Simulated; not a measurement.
# Se2Ni, a composed functional: a self-consistent calculation at fixed positions

Program: an electronic-structure code (development build), plane waves with its own PAW datasets. The cell is a known structure type with other elements put in, at an estimated volume. It was generated, and needn't be a real material.

## Input

Lengths are in Å, energies in eV and positions fractional. Keys for the starting density, mixing and convergence are left out.

```yaml
crystal:
  lattice:
    - [3.621461, 0.0, 0.0]
    - [-1.810731, 3.136278, 0.0]
    - [0.0, 0.0, 4.887778]
  atoms:
    - { symbol: Se, position: [0.3333, 0.6667, 0.255] }
    - { symbol: Se, position: [0.6667, 0.3333, 0.745] }
    - { symbol: Ni, position: [0.0, 0.0, 0.0] }
kpoints:
  mp_grid: { grid: [6, 6, 4], shift: [0.0, 0.0, 0.0] }
magnetization:
  spin_polarized: false
scf:
  occupations: { method: fermi_dirac }
  lower_state_search: "off"
hamiltonian:
  pseudopotentials: { kind: paw }
  xc: { exchange: r2scan, correlation: pbesol }
basis:
  ecutwfc: 500
```

## Result

- Free energy: -16818.7593 eV per cell, -5606.2531 eV per atom (its zero depends on the PAW datasets)
- Energy extrapolated to zero smearing: -16818.7375 eV per cell
- Valence electrons: 50
- k-points at the start of the run: 47
- Spin: not polarised

Electrons near each atom are the smooth valence density's integral over a sphere (radii in Å: Se 1.40, Ni 1.38). The spheres may overlap, only waves up to 11 Å⁻¹ are summed, and the values aren't ionic charges.

| Atom | Electrons |
|---|---|
| Se 1 | 15.05 |
| Se 2 | 15.05 |
| Ni 3 | 17.84 |

Long-wave Fourier components of the smooth valence density, as the integral over the cell of the density times exp(-iG·r), in electrons:

| h k l | d, Å | Re | Im |
|---|---|---|---|
| 0 0 1 | 4.888 | 15.1 | 0.00 |
| 1 -1 0 | 3.136 | 2.72 | 0.00 |
| 0 1 0 | 3.136 | 2.73 | 0.00 |
| 1 0 0 | 3.136 | 2.73 | 0.00 |
| 1 -1 1 | 2.640 | 30.2 | 0.00 |
| 1 -1 -1 | 2.640 | -4.19 | 0.00 |
| 0 1 1 | 2.640 | 30.2 | 0.00 |
| 0 1 -1 | 2.640 | -4.19 | 0.00 |
| 1 0 1 | 2.640 | -4.19 | 0.00 |
| 1 0 -1 | 2.640 | 30.2 | 0.00 |
| 0 0 2 | 2.444 | -6.56 | 0.00 |
| 1 -1 2 | 1.928 | 16.8 | 0.00 |
| 1 -1 -2 | 1.928 | 18.4 | 0.00 |
| 0 1 2 | 1.928 | 16.8 | 0.00 |

This state isn't known to be the ground state. Spin polarisation was switched off, and a magnetic state may lie much lower.
